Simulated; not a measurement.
# Sb2, PBE: a self-consistent calculation at fixed positions

Program: an electronic-structure code (development build), plane waves with its own PAW datasets. The system is an isolated atom, molecule or cluster in a periodic box.

## Input

Lengths are in Å, energies in eV and positions fractional. Keys for the starting density, mixing and convergence are left out.

```yaml
crystal:
  lattice:
    - [12.592286, 0.0, 0.0]
    - [0.0, 6.762437, 0.0]
    - [0.0, 0.0, 9.353743]
  atoms:
    - { symbol: Sb, position: [0.1554, 0.255907, 0.426392] }
    - { symbol: Sb, position: [0.448213, 0.345046, 0.46079] }
kpoints:
  mp_grid: { grid: [1, 1, 1], shift: [0.0, 0.0, 0.0] }
magnetization:
  spin_polarized: false
scf:
  occupations: { method: fermi_dirac }
  lower_state_search: "off"
hamiltonian:
  pseudopotentials: { kind: paw }
  xc: pbe
basis:
  ecutwfc: 420
```

## Result

- Free energy: -12963.2660 eV per cell, -6481.6330 eV per atom (its zero depends on the PAW datasets)
- Energy extrapolated to zero smearing: -12963.1372 eV per cell
- Valence electrons: 30
- k-points at the start of the run: 1
- Spin: not polarised

Electrons near each atom are the smooth valence density's integral over a sphere (radii in Å: Sb 1.40). The spheres may overlap, only waves up to 11 Å⁻¹ are summed, and the values aren't ionic charges.

| Atom | Electrons |
|---|---|
| Sb 1 | 12.76 |
| Sb 2 | 12.76 |

Long-wave Fourier components of the smooth valence density, as its integral over the cell times exp(-iG·r), in electrons:

| h k l | d, Å | Re | Im |
|---|---|---|---|
| 1 0 0 | 12.592 | -5.62 | -16.6 |
| 0 0 1 | 9.354 | -26.0 | -9.64 |
| 1 0 1 | 7.509 | -0.41 | 14.0 |
| 1 0 -1 | 7.509 | 11.7 | 14.4 |
| 0 1 0 | 6.762 | -7.90 | -24.1 |
| 2 0 0 | 6.296 | 5.29 | -4.03 |
| 1 1 0 | 5.958 | -7.47 | 5.59 |
| 1 -1 0 | 5.958 | 20.4 | -0.17 |
| 0 1 1 | 5.480 | -0.85 | 22.9 |
| 0 1 -1 | 5.480 | 15.2 | 19.1 |
| 2 0 1 | 5.223 | -8.39 | 2.56 |
| 2 0 -1 | 5.223 | -2.01 | 3.17 |
| 1 1 1 | 5.025 | 6.06 | -1.79 |
| 1 1 -1 | 5.025 | 6.03 | -9.33 |

This state isn't known to be the ground state.
